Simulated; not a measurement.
# Sm2B4O10, r2SCAN +U: a self-consistent calculation at fixed positions

Program: an electronic-structure code (development build), plane waves with its own PAW datasets. The cell is a known structure type with other elements put in, at an estimated volume. It was generated, and needn't be a real material.

## Input

Lengths are in Å, energies in eV and positions fractional. Keys for the starting density, mixing and convergence are left out.

```yaml
crystal:
  lattice:
    - [3.134224, 4.039545, 0.0]
    - [3.134224, -4.039545, 0.0]
    - [2.698284, 0.0, -5.932088]
  atoms:
    - { symbol: Sm, position: [0.3205, 0.6795, 0.75] }
    - { symbol: Sm, position: [0.6795, 0.3205, 0.25] }
    - { symbol: B, position: [0.0, 0.0, 0.0] }
    - { symbol: B, position: [0.0, 0.0, 0.5] }
    - { symbol: B, position: [0.3234, 0.6766, 0.25] }
    - { symbol: B, position: [0.6766, 0.3234, 0.75] }
    - { symbol: O, position: [0.0649, 0.9351, 0.75] }
    - { symbol: O, position: [0.9351, 0.0649, 0.25] }
    - { symbol: O, position: [0.3539, 0.2503, 0.9087] }
    - { symbol: O, position: [0.7497, 0.6461, 0.5913] }
    - { symbol: O, position: [0.6461, 0.7497, 0.0913] }
    - { symbol: O, position: [0.2503, 0.3539, 0.4087] }
    - { symbol: O, position: [0.2995, 0.8843, 0.3982] }
    - { symbol: O, position: [0.1157, 0.7005, 0.1018] }
    - { symbol: O, position: [0.7005, 0.1157, 0.6018] }
    - { symbol: O, position: [0.8843, 0.2995, 0.8982] }
kpoints:
  mp_grid: { grid: [4, 4, 3], shift: [0.5, 0.5, 0.0] }
magnetization:
  spin_polarized: false
scf:
  occupations: { method: fermi_dirac, width: 0.0355 }
hamiltonian:
  pseudopotentials: { kind: paw }
  xc: r2scan
  hubbard:
    projectors: all-electron-ortho-atomic
    sites:
      - { species: Sm, l: f, u_eff: 3.32 }
      - { species: O, l: p, u_eff: 1.07 }
basis:
  ecutwfc: 500
```

## Result

- Free energy: -22817.2619 eV per cell, -1426.0789 eV per atom (its zero depends on the PAW datasets)
- Energy extrapolated to zero smearing: -22817.2618 eV per cell
- Valence electrons: 104
- k-points at the start of the run: 24 (the crystal's symmetry wasn't imposed)
- Spin: not polarised

Electrons near each atom are the smooth valence density's integral over a sphere (radii in Å: Sm 1.40, B 1.15, O 0.95). The spheres may overlap, only waves up to 11 Å⁻¹ are summed, and the values aren't ionic charges.

| Atom | Electrons |
|---|---|
| Sm 1 | 13.86 |
| Sm 2 | 13.86 |
| B 3 | 2.94 |
| B 4 | 2.94 |
| B 5 | 3.59 |
| B 6 | 3.59 |
| O 7 | 5.79 |
| O 8 | 5.79 |
| O 9 | 5.79 |
| O 10 | 5.79 |
| O 11 | 5.79 |
| O 12 | 5.79 |
| O 13 | 5.83 |
| O 14 | 5.83 |
| O 15 | 5.83 |
| O 16 | 5.83 |

Eigenvalues of the Hubbard occupation matrices (for one spin):

- Sm 1 4f: 0.02 0.03 0.04 0.10 0.31 0.99 0.99
- Sm 2 4f: 0.02 0.03 0.04 0.10 0.31 0.99 0.99
- O 7 2p: 0.74 0.79 0.81
- O 8 2p: 0.74 0.79 0.81
- O 9 2p: 0.73 0.83 0.86
- O 10 2p: 0.73 0.83 0.86
- O 11 2p: 0.73 0.83 0.86
- O 12 2p: 0.73 0.83 0.86
- O 13 2p: 0.74 0.83 0.86
- O 14 2p: 0.74 0.83 0.86
- O 15 2p: 0.74 0.83 0.86
- O 16 2p: 0.74 0.83 0.86

Long-wave Fourier components of the smooth valence density, as its integral over the cell times exp(-iG·r), in electrons:

| h k l | d, Å | Re | Im |
|---|---|---|---|
| 0 1 1 | 4.473 | -13.9 | 0.00 |
| 1 0 1 | 4.473 | 13.9 | 0.00 |
| 1 -1 0 | 4.040 | -6.78 | 0.00 |
| 1 -1 -1 | 3.339 | 5.08 | 0.00 |
| 1 -1 1 | 3.339 | -5.08 | 0.00 |
| 0 1 -1 | 3.179 | 4.54 | 0.00 |
| 1 0 -1 | 3.179 | -4.54 | 0.00 |
| 0 1 2 | 3.005 | 18.2 | 0.00 |
| 1 0 2 | 3.005 | 18.2 | 0.00 |
| 0 0 2 | 2.966 | -13.5 | 0.00 |
| 1 1 0 | 2.853 | 21.9 | 0.00 |
| 1 1 2 | 2.685 | -21.8 | 0.00 |
| 0 2 1 | 2.472 | -0.81 | 0.00 |
| 2 0 1 | 2.472 | 0.81 | 0.00 |

This state isn't known to be the ground state.
